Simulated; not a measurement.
# Pb4Te2O10, r2SCAN: a self-consistent calculation at fixed positions

Program: an electronic-structure code (development build), plane waves with its own PAW datasets. The cell matches entry 2002145 of the Crystallography Open Database, at 1.047 times its volume per atom. It carries a charge of -2 e.

## Input

Lengths are in Å, energies in eV and positions fractional. Keys for the starting density, mixing and convergence are left out.

```yaml
crystal:
  lattice:
    - [6.65138289, 2.901443, 0.0]
    - [6.65138289, -2.901443, 0.0]
    - [4.24841531, 0.0, -6.34620836]
  atoms:
    - { symbol: Pb, position: [0.293, 0.2862, 0.8174] }
    - { symbol: Pb, position: [0.2862, 0.293, 0.3174] }
    - { symbol: Pb, position: [0.60829, 0.61549, 0.81365] }
    - { symbol: Pb, position: [0.61549, 0.60829, 0.31365] }
    - { symbol: Te, position: [0.9504, 0.9504, 0.8143] }
    - { symbol: Te, position: [0.9504, 0.9504, 0.3143] }
    - { symbol: O, position: [0.6899, 0.8675, 0.9485] }
    - { symbol: O, position: [0.8675, 0.6899, 0.4485] }
    - { symbol: O, position: [0.2527, 0.9695, 0.6845] }
    - { symbol: O, position: [0.9695, 0.2527, 0.1845] }
    - { symbol: O, position: [0.0897, 0.8325, 0.554] }
    - { symbol: O, position: [0.8325, 0.0897, 0.054] }
    - { symbol: O, position: [0.5915, 0.1997, 0.4457] }
    - { symbol: O, position: [0.1997, 0.5915, 0.9457] }
    - { symbol: O, position: [0.2958, 0.7294, 0.184] }
    - { symbol: O, position: [0.7294, 0.2958, 0.684] }
kpoints:
  mp_grid: { grid: [4, 4, 3], shift: [0.0, 0.0, 0.0] }
magnetization:
  spin_polarized: false
scf:
  occupations: { method: fermi_dirac, width: 0.0212 }
  lower_state_search: "off"
hamiltonian:
  pseudopotentials: { kind: paw }
  xc: r2scan
total_charge: -2
basis:
  ecutwfc: 500
```

## Result

- Free energy: -67329.7067 eV per cell, -4208.1067 eV per atom (its zero depends on the PAW datasets)
- Energy extrapolated to zero smearing: -67329.7013 eV per cell
- Valence electrons: 150
- k-points at the start of the run: 17
- Spin: not polarised

Electrons near each atom are the smooth valence density's integral over a sphere (radii in Å: Pb 1.40, Te 1.40, O 0.95). The spheres may overlap, only waves up to 11 Å⁻¹ are summed, and the values aren't ionic charges.

| Atom | Electrons |
|---|---|
| Pb 1 | 11.88 |
| Pb 2 | 11.88 |
| Pb 3 | 11.94 |
| Pb 4 | 11.94 |
| Te 5 | 15.06 |
| Te 6 | 15.06 |
| O 7 | 5.71 |
| O 8 | 5.71 |
| O 9 | 5.75 |
| O 10 | 5.75 |
| O 11 | 5.76 |
| O 12 | 5.76 |
| O 13 | 5.74 |
| O 14 | 5.74 |
| O 15 | 5.80 |
| O 16 | 5.80 |

Long-wave Fourier components of the smooth valence density, as the integral over the cell of the density times exp(-iG·r), in electrons:

| h k l | d, Å | Re | Im |
|---|---|---|---|
| 1 1 0 | 5.527 | 20.4 | 11.0 |
| 0 1 0 | 5.138 | 11.4 | 5.32 |
| 1 0 0 | 5.138 | 11.4 | 5.32 |
| 0 1 1 | 4.620 | -1.67 | 5.15 |
| 1 0 1 | 4.620 | 1.67 | -5.15 |
| 1 1 2 | 3.818 | -26.8 | 4.60 |
| 0 1 -1 | 3.568 | 0.89 | -2.35 |
| 1 0 -1 | 3.568 | -0.89 | 2.35 |
| 1 2 1 | 3.522 | 1.03 | -2.27 |
| 2 1 1 | 3.522 | -1.03 | 2.27 |
| 0 0 2 | 3.173 | -25.2 | 28.9 |
| 1 2 0 | 3.111 | 26.7 | 29.9 |
| 2 1 0 | 3.111 | 26.7 | 29.9 |
| 2 2 2 | 3.110 | 5.13 | 4.21 |

This state isn't known to be the ground state.
